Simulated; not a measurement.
# Cr2N2, PBE: a self-consistent calculation at fixed positions

Program: an electronic-structure code (development build), plane waves with its own PAW datasets. The cell is strained, with displaced atoms. It was generated, and needn't be a real material.

## Input

Lengths are in Å, energies in eV and positions fractional. Keys for the starting density, mixing and convergence are left out.

```yaml
crystal:
  lattice:
    - [-2.037045, 4.181862, 2.14512]
    - [2.091495, 0.040618, 2.118334]
    - [2.129768, 2.13612, 0.002344]
  atoms:
    - { symbol: Cr, position: [0.998086, 0.028922, 0.005571] }
    - { symbol: Cr, position: [0.495398, 0.474508, 0.006789] }
    - { symbol: "N", position: [0.233535, 0.735622, 0.517069] }
    - { symbol: "N", position: [0.764518, 0.262594, 0.443726] }
kpoints:
  mp_grid: { grid: [4, 7, 7], shift: [0.5, 0.0, 0.0] }
magnetization:
  spin_polarized: false
scf:
  occupations: { method: fermi_dirac }
  lower_state_search: "off"
hamiltonian:
  pseudopotentials: { kind: paw }
  xc: pbe
basis:
  ecutwfc: 420
```

## Result

- Free energy: -7523.9341 eV per cell, -1880.9835 eV per atom (its zero depends on the PAW datasets)
- Energy extrapolated to zero smearing: -7523.8229 eV per cell
- Valence electrons: 38
- k-points at the start of the run: 98
- Spin: not polarised

Electrons near each atom are the smooth valence density's integral over a sphere (radii in Å: Cr 1.40, N 1.02). The spheres may overlap, only waves up to 11 Å⁻¹ are summed, and the values aren't ionic charges.

| Atom | Electrons |
|---|---|
| Cr 1 | 14.12 |
| Cr 2 | 13.69 |
| N 3 | 4.93 |
| N 4 | 4.94 |

Long-wave Fourier components of the smooth valence density, as its integral over the cell times exp(-iG·r), in electrons:

| h k l | d, Å | Re | Im |
|---|---|---|---|
| 1 0 0 | 4.837 | 0.84 | -0.19 |
| 1 0 1 | 2.555 | 0.78 | 0.03 |
| 0 1 1 | 2.552 | -0.99 | -2.91 |
| 0 1 0 | 2.540 | -0.52 | -2.85 |
| 1 1 1 | 2.461 | 10.3 | -1.26 |
| 0 0 1 | 2.458 | 10.7 | -1.33 |
| 2 0 0 | 2.419 | 10.5 | 0.59 |
| 1 -1 0 | 2.398 | 10.1 | 0.50 |
| 1 1 0 | 2.124 | 18.3 | 0.18 |
| 2 0 1 | 2.103 | 18.3 | 0.62 |
| 1 -1 -1 | 2.096 | 17.9 | 0.44 |
| 2 1 1 | 1.953 | -0.22 | -2.41 |
| 1 0 -1 | 1.948 | -1.29 | -0.01 |
| 2 -1 0 | 1.896 | -0.52 | 1.92 |

This state isn't known to be the ground state.
